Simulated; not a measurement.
# Ta2Te6Fe2Sb3Ti2Cu, a composed functional: a self-consistent calculation at fixed positions

Program: an electronic-structure code (development build), plane waves with its own PAW datasets. The cell is a stack of two films. It was generated, and needn't be a real material.

## Input

Lengths are in Å, energies in eV and positions fractional. Keys for the starting density, mixing and convergence are left out.

```yaml
crystal:
  lattice:
    - [3.742525, -0.02616, 0.070839]
    - [0.055626, -7.62043, -0.096438]
    - [0.247118, 0.158213, 12.855972]
  atoms:
    - { symbol: Ta, position: [0.664957, 0.173997, 0.445804] }
    - { symbol: Ta, position: [0.183825, 0.792319, 0.061497] }
    - { symbol: Te, position: [0.681659, 0.841843, 0.370719] }
    - { symbol: Te, position: [0.20464, 0.127578, 0.132557] }
    - { symbol: Te, position: [0.177929, 0.403085, 0.357877] }
    - { symbol: Te, position: [0.704437, 0.580683, 0.146306] }
    - { symbol: Te, position: [0.688923, 0.469231, 0.566895] }
    - { symbol: Te, position: [0.190473, 0.03592, 0.5684] }
    - { symbol: Fe, position: [0.202162, 0.069997, 0.305363] }
    - { symbol: Fe, position: [0.702608, 0.903691, 0.198434] }
    - { symbol: Sb, position: [0.546047, 0.168891, 0.746625] }
    - { symbol: Sb, position: [0.055924, 0.401578, 0.903152] }
    - { symbol: Ti, position: [0.548667, 0.524199, 0.735602] }
    - { symbol: Ti, position: [0.035906, 0.048243, 0.910157] }
    - { symbol: Sb, position: [0.056061, 0.776903, 0.747242] }
    - { symbol: Cu, position: [0.538862, 0.781305, 0.907284] }
kpoints:
  mp_grid: { grid: [5, 3, 2], shift: [0.0, 0.5, 0.5] }
magnetization:
  spin_polarized: false
scf:
  occupations: { method: fermi_dirac, width: 0.0135 }
  lower_state_search: "off"
hamiltonian:
  pseudopotentials: { kind: paw }
  xc: { exchange: { rpw86: 0.54, pbe: 0.46 }, correlation: lyp }
basis:
  ecutwfc: 420
```

## Result

- Free energy: -102111.5644 eV per cell, -6381.9728 eV per atom (its zero depends on the PAW datasets)
- Energy extrapolated to zero smearing: -102111.5603 eV per cell
- Valence electrons: 242
- k-points at the start of the run: 15
- Spin: not polarised

Electrons near each atom are the smooth valence density's integral over a sphere (radii in Å: Ta 1.40, Te 1.40, Fe 1.40, Sb 1.40, Ti 1.40, Cu 1.40). The spheres may overlap, only waves up to 11 Å⁻¹ are summed, and the values aren't ionic charges.

| Atom | Electrons |
|---|---|
| Ta 1 | 11.45 |
| Ta 2 | 11.35 |
| Te 3 | 14.38 |
| Te 4 | 14.38 |
| Te 5 | 14.23 |
| Te 6 | 14.29 |
| Te 7 | 14.47 |
| Te 8 | 14.36 |
| Fe 9 | 16.13 |
| Fe 10 | 16.19 |
| Sb 11 | 13.21 |
| Sb 12 | 13.14 |
| Ti 13 | 11.35 |
| Ti 14 | 10.83 |
| Sb 15 | 13.27 |
| Cu 16 | 18.71 |

Long-wave Fourier components of the smooth valence density, as its integral over the cell times exp(-iG·r), in electrons:

| h k l | d, Å | Re | Im |
|---|---|---|---|
| 0 0 1 | 12.846 | 6.42 | -7.39 |
| 0 1 0 | 7.618 | 28.7 | 7.36 |
| 0 1 -1 | 6.627 | 3.12 | 50.8 |
| 0 1 1 | 6.481 | 0.68 | 7.58 |
| 0 0 2 | 6.423 | -17.5 | 14.3 |
| 0 1 -2 | 4.973 | -10.4 | -9.49 |
| 0 1 2 | 4.850 | -2.21 | -0.28 |
| 0 0 3 | 4.282 | -11.6 | 1.42 |
| 0 2 0 | 3.809 | 14.8 | 2.28 |
| 0 1 -3 | 3.774 | -1.55 | -10.2 |
| 1 0 0 | 3.740 | -6.50 | -0.08 |
| 0 1 3 | 3.693 | -1.55 | 9.54 |
| 0 2 -1 | 3.677 | -24.7 | 13.9 |
| 1 0 1 | 3.629 | 6.58 | -15.1 |

This state isn't known to be the ground state.
